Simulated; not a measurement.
# Nb4Pt4Si4, PBE: a self-consistent calculation at fixed positions

Program: an electronic-structure code (development build), plane waves with its own PAW datasets. The cell is strained, with displaced atoms. It was generated, and needn't be a real material.

## Input

Lengths are in Å, energies in eV and positions fractional. Keys for the starting density, mixing and convergence are left out.

```yaml
crystal:
  lattice:
    - [6.39574, 0.043703, 0.002013]
    - [0.02602, 3.826867, 0.017683]
    - [0.002309, 0.034079, 7.418991]
  atoms:
    - { symbol: Nb, position: [0.029907, 0.259226, 0.164603] }
    - { symbol: Nb, position: [0.486158, 0.755851, 0.664993] }
    - { symbol: Nb, position: [0.535579, 0.218728, 0.334405] }
    - { symbol: Nb, position: [0.993098, 0.738177, 0.845835] }
    - { symbol: Pt, position: [0.16668, 0.242848, 0.584644] }
    - { symbol: Pt, position: [0.364546, 0.754218, 0.081209] }
    - { symbol: Pt, position: [0.631333, 0.226218, 0.935353] }
    - { symbol: Pt, position: [0.840616, 0.743415, 0.460951] }
    - { symbol: Si, position: [0.754272, 0.263045, 0.635397] }
    - { symbol: Si, position: [0.737375, 0.767959, 0.116084] }
    - { symbol: Si, position: [0.270888, 0.265244, 0.867343] }
    - { symbol: Si, position: [0.226642, 0.744851, 0.370337] }
kpoints:
  mp_grid: { grid: [3, 5, 3], shift: [0.0, 0.0, 0.5] }
magnetization:
  spin_polarized: false
scf:
  occupations: { method: fermi_dirac }
  lower_state_search: "off"
hamiltonian:
  pseudopotentials: { kind: paw }
  xc: pbe
basis:
  ecutwfc: 420
```

## Result

- Free energy: -70852.8550 eV per cell, -5904.4046 eV per atom (its zero depends on the PAW datasets)
- Energy extrapolated to zero smearing: -70852.7415 eV per cell
- Valence electrons: 140
- k-points at the start of the run: 23
- Spin: not polarised

Electrons near each atom are the smooth valence density's integral over a sphere (radii in Å: Nb 1.40, Pt 1.40, Si 1.40). The spheres may overlap, only waves up to 11 Å⁻¹ are summed, and the values aren't ionic charges.

| Atom | Electrons |
|---|---|
| Nb 1 | 11.33 |
| Nb 2 | 11.47 |
| Nb 3 | 11.36 |
| Nb 4 | 11.39 |
| Pt 5 | 17.37 |
| Pt 6 | 17.41 |
| Pt 7 | 17.47 |
| Pt 8 | 17.33 |
| Si 9 | 4.20 |
| Si 10 | 4.10 |
| Si 11 | 4.35 |
| Si 12 | 3.98 |

Long-wave Fourier components of the smooth valence density, as its integral over the cell times exp(-iG·r), in electrons:

| h k l | d, Å | Re | Im |
|---|---|---|---|
| 0 0 1 | 7.419 | 0.28 | 2.71 |
| 1 0 0 | 6.395 | -4.76 | -0.72 |
| 1 0 1 | 4.845 | -11.2 | -0.01 |
| 1 0 -1 | 4.843 | -11.9 | -3.82 |
| 0 1 0 | 3.826 | 3.01 | 0.30 |
| 0 0 2 | 3.709 | 17.8 | -6.39 |
| 0 1 1 | 3.414 | -1.53 | -1.87 |
| 0 1 -1 | 3.388 | 2.75 | -0.87 |
| 1 1 0 | 3.304 | -6.29 | 1.45 |
| 1 -1 0 | 3.264 | -1.97 | 0.12 |
| 1 0 2 | 3.209 | -25.2 | 4.76 |
| 1 0 -2 | 3.208 | 25.0 | 5.81 |
| 2 0 0 | 3.198 | 9.58 | -3.72 |
| 1 1 1 | 3.027 | 23.6 | -1.00 |

This state isn't known to be the ground state.
